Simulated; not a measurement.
# Nb4B8Co4, r2SCAN: a self-consistent calculation at fixed positions

Program: an electronic-structure code (development build), plane waves with its own PAW datasets. The cell is strained, with displaced atoms. It was generated, and needn't be a real material.

## Input

Lengths are in Å, energies in eV and positions fractional. Keys for the starting density, mixing and convergence are left out.

```yaml
crystal:
  lattice:
    - [6.086335, 0.17451, 0.088731]
    - [0.090093, 3.20414, -0.007903]
    - [0.120344, -0.020762, 8.542126]
  atoms:
    - { symbol: Nb, position: [0.136593, 0.250739, 0.132824] }
    - { symbol: Nb, position: [0.355185, 0.735198, 0.622244] }
    - { symbol: Nb, position: [0.620577, 0.249353, 0.357935] }
    - { symbol: Nb, position: [0.854002, 0.774695, 0.862191] }
    - { symbol: B, position: [0.135367, 0.235007, 0.790611] }
    - { symbol: B, position: [0.301253, 0.749063, 0.310808] }
    - { symbol: B, position: [0.665773, 0.208035, 0.682771] }
    - { symbol: B, position: [0.842129, 0.72727, 0.195102] }
    - { symbol: B, position: [0.2573, 0.234906, 0.409081] }
    - { symbol: B, position: [0.261321, 0.742546, 0.909769] }
    - { symbol: B, position: [0.724076, 0.27976, 0.07275] }
    - { symbol: B, position: [0.728291, 0.698108, 0.602801] }
    - { symbol: Co, position: [0.011223, 0.262188, 0.617106] }
    - { symbol: Co, position: [0.502729, 0.724443, 0.105435] }
    - { symbol: Co, position: [0.496014, 0.287124, 0.884557] }
    - { symbol: Co, position: [0.984623, 0.784218, 0.375305] }
kpoints:
  mp_grid: { grid: [3, 6, 2], shift: [0.0, 0.0, 0.0] }
magnetization:
  spin_polarized: false
scf:
  occupations: { method: fermi_dirac }
  lower_state_search: "off"
hamiltonian:
  pseudopotentials: { kind: paw }
  xc: r2scan
basis:
  ecutwfc: 500
```

## Result

- Free energy: -40038.1625 eV per cell, -2502.3852 eV per atom (its zero depends on the PAW datasets)
- Energy extrapolated to zero smearing: -40038.0009 eV per cell
- Valence electrons: 144
- k-points at the start of the run: 20
- Spin: not polarised

Electrons near each atom are the smooth valence density's integral over a sphere (radii in Å: Nb 1.40, B 1.15, Co 1.39). The spheres may overlap, only waves up to 11 Å⁻¹ are summed, and the values aren't ionic charges.

| Atom | Electrons |
|---|---|
| Nb 1 | 11.36 |
| Nb 2 | 11.46 |
| Nb 3 | 11.38 |
| Nb 4 | 11.44 |
| B 5 | 3.42 |
| B 6 | 3.24 |
| B 7 | 3.25 |
| B 8 | 3.22 |
| B 9 | 3.18 |
| B 10 | 2.93 |
| B 11 | 3.06 |
| B 12 | 3.12 |
| Co 13 | 17.61 |
| Co 14 | 17.44 |
| Co 15 | 17.43 |
| Co 16 | 17.47 |

Long-wave Fourier components of the smooth valence density, as its integral over the cell times exp(-iG·r), in electrons:

| h k l | d, Å | Re | Im |
|---|---|---|---|
| 0 0 1 | 8.539 | 0.84 | -0.07 |
| 1 0 0 | 6.077 | -1.02 | -0.47 |
| 1 0 1 | 5.020 | -25.8 | 1.36 |
| 1 0 -1 | 4.885 | -26.9 | 1.73 |
| 0 0 2 | 4.270 | -0.03 | -0.18 |
| 1 0 2 | 3.542 | -20.7 | -2.58 |
| 1 0 -2 | 3.447 | 10.6 | -0.65 |
| 0 1 0 | 3.200 | -3.32 | -0.19 |
| 2 0 0 | 3.039 | 38.6 | -0.52 |
| 0 1 -1 | 3.003 | -19.5 | 3.10 |
| 0 1 1 | 2.991 | 11.2 | -1.85 |
| 1 1 0 | 2.900 | 4.72 | 1.04 |
| 2 0 1 | 2.889 | -11.5 | -1.97 |
| 0 0 3 | 2.846 | 4.70 | 1.24 |

This state isn't known to be the ground state.
